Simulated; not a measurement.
# IO2, PBE: a self-consistent calculation at fixed positions

Program: an electronic-structure code (development build), plane waves with its own PAW datasets. The system is an isolated atom, molecule or cluster in a periodic box.

## Input

Lengths are in Å, energies in eV and positions fractional. Keys for the starting density, mixing and convergence are left out.

```yaml
crystal:
  lattice:
    - [12.403674, 0.0, 0.0]
    - [0.0, 14.124505, 0.0]
    - [0.0, 0.0, 12.831933]
  atoms:
    - { symbol: I, position: [0.48700004, 0.484553482, 0.452036189] }
    - { symbol: O, position: [0.532356461, 0.589330871, 0.489930474] }
    - { symbol: O, position: [0.467643539, 0.410669129, 0.547963811] }
kpoints:
  mp_grid: { grid: [1, 1, 1], shift: [0.0, 0.0, 0.0] }
magnetization:
  spin_polarized: false
scf:
  occupations: { method: methfessel_paxton, width: 0.0117 }
  lower_state_search: "off"
hamiltonian:
  pseudopotentials: { kind: paw }
  xc: pbe
total_charge: 1
basis:
  ecutwfc: 420
```

## Result

- Free energy: -8633.1682 eV per cell, -2877.7227 eV per atom (its zero depends on the PAW datasets)
- Energy extrapolated to zero smearing: -8633.1682 eV per cell
- Valence electrons: 28
- k-points at the start of the run: 1
- Spin: not polarised

Electrons near each atom are the smooth valence density's integral over a sphere (radii in Å: I 1.40, O 0.95). The spheres may overlap, only waves up to 11 Å⁻¹ are summed, and the values aren't ionic charges.

| Atom | Electrons |
|---|---|
| I 1 | 16.54 |
| O 2 | 5.72 |
| O 3 | 5.77 |

Long-wave Fourier components of the smooth valence density, as its integral over the cell times exp(-iG·r), in electrons:

| h k l | d, Å | Re | Im |
|---|---|---|---|
| 0 1 0 | 14.124 | -25.5 | -1.47 |
| 0 0 1 | 12.832 | -26.3 | -3.08 |
| 1 0 0 | 12.404 | -27.0 | -1.23 |
| 0 1 1 | 9.498 | 24.7 | 4.42 |
| 0 1 -1 | 9.498 | 23.2 | -1.95 |
| 1 1 0 | 9.320 | 23.2 | 2.62 |
| 1 -1 0 | 9.320 | 26.0 | -0.23 |
| 1 0 1 | 8.918 | 25.5 | 4.09 |
| 1 0 -1 | 8.918 | 25.3 | -1.90 |
| 1 1 1 | 7.541 | -22.5 | -5.47 |
| 1 1 -1 | 7.541 | -21.1 | 0.94 |
| 1 -1 1 | 7.541 | -23.8 | -2.87 |
| 1 -1 -1 | 7.541 | -25.2 | 3.12 |
| 0 2 0 | 7.062 | 19.0 | 2.73 |

This state isn't known to be the ground state.
